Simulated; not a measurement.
# CaCoO2, r2SCAN: a self-consistent calculation at fixed positions

Program: an electronic-structure code (development build), plane waves with its own PAW datasets. The cell is a known structure type with other elements put in, then strained and with its atoms displaced. It was generated, and needn't be a real material.

## Input

Lengths are in Å, energies in eV and positions fractional. Keys for the starting density, mixing and convergence are left out.

```yaml
crystal:
  lattice:
    - [4.064063, -0.09974, 0.061455]
    - [-0.09974, 3.81401, -0.061123]
    - [0.052981, -0.052695, 3.353127]
  atoms:
    - { symbol: Ca, position: [0.529728, 0.491745, 0.50046] }
    - { symbol: Co, position: [0.032922, 0.007091, 0.986566] }
    - { symbol: O, position: [0.45774, 0.048123, 0.966602] }
    - { symbol: O, position: [0.99812, 0.435052, 0.01027] }
kpoints:
  mp_grid: { grid: [5, 5, 5], shift: [0.5, 0.5, 0.0] }
magnetization:
  spin_polarized: false
scf:
  occupations: { method: fermi_dirac }
  lower_state_search: "off"
hamiltonian:
  pseudopotentials: { kind: paw }
  xc: r2scan
basis:
  ecutwfc: 500
```

## Result

- Free energy: -8091.7659 eV per cell, -2022.9415 eV per atom (its zero depends on the PAW datasets)
- Energy extrapolated to zero smearing: -8091.6975 eV per cell
- Valence electrons: 39
- k-points at the start of the run: 63
- Spin: not polarised

Electrons near each atom are the smooth valence density's integral over a sphere (radii in Å: Ca 1.40, Co 1.39, O 0.95). The spheres may overlap, only waves up to 11 Å⁻¹ are summed, and the values aren't ionic charges.

| Atom | Electrons |
|---|---|
| Ca 1 | 8.47 |
| Co 2 | 17.82 |
| O 3 | 5.74 |
| O 4 | 5.78 |

Long-wave Fourier components of the smooth valence density, as the integral over the cell of the density times exp(-iG·r), in electrons:

| h k l | d, Å | Re | Im |
|---|---|---|---|
| 1 0 0 | 4.059 | 7.18 | -2.93 |
| 0 1 0 | 3.809 | 7.39 | -4.53 |
| 0 0 1 | 3.351 | 16.4 | 1.82 |
| 1 -1 0 | 2.849 | 9.61 | -3.97 |
| 1 1 0 | 2.711 | 8.60 | -5.24 |
| 1 0 1 | 2.623 | 16.8 | -4.47 |
| 0 1 -1 | 2.555 | 16.0 | -5.01 |
| 1 0 -1 | 2.547 | 15.6 | -4.07 |
| 0 1 1 | 2.478 | 16.0 | -1.01 |
| 1 -1 1 | 2.219 | 0.79 | -0.73 |
| 1 -1 -1 | 2.125 | -0.20 | -1.65 |
| 1 1 -1 | 2.110 | -0.41 | -3.53 |
| 1 1 1 | 2.106 | -0.20 | -2.85 |
| 2 0 0 | 2.029 | 18.2 | -3.60 |

This state isn't known to be the ground state. Spin polarisation was switched off, and a magnetic state may lie much lower.
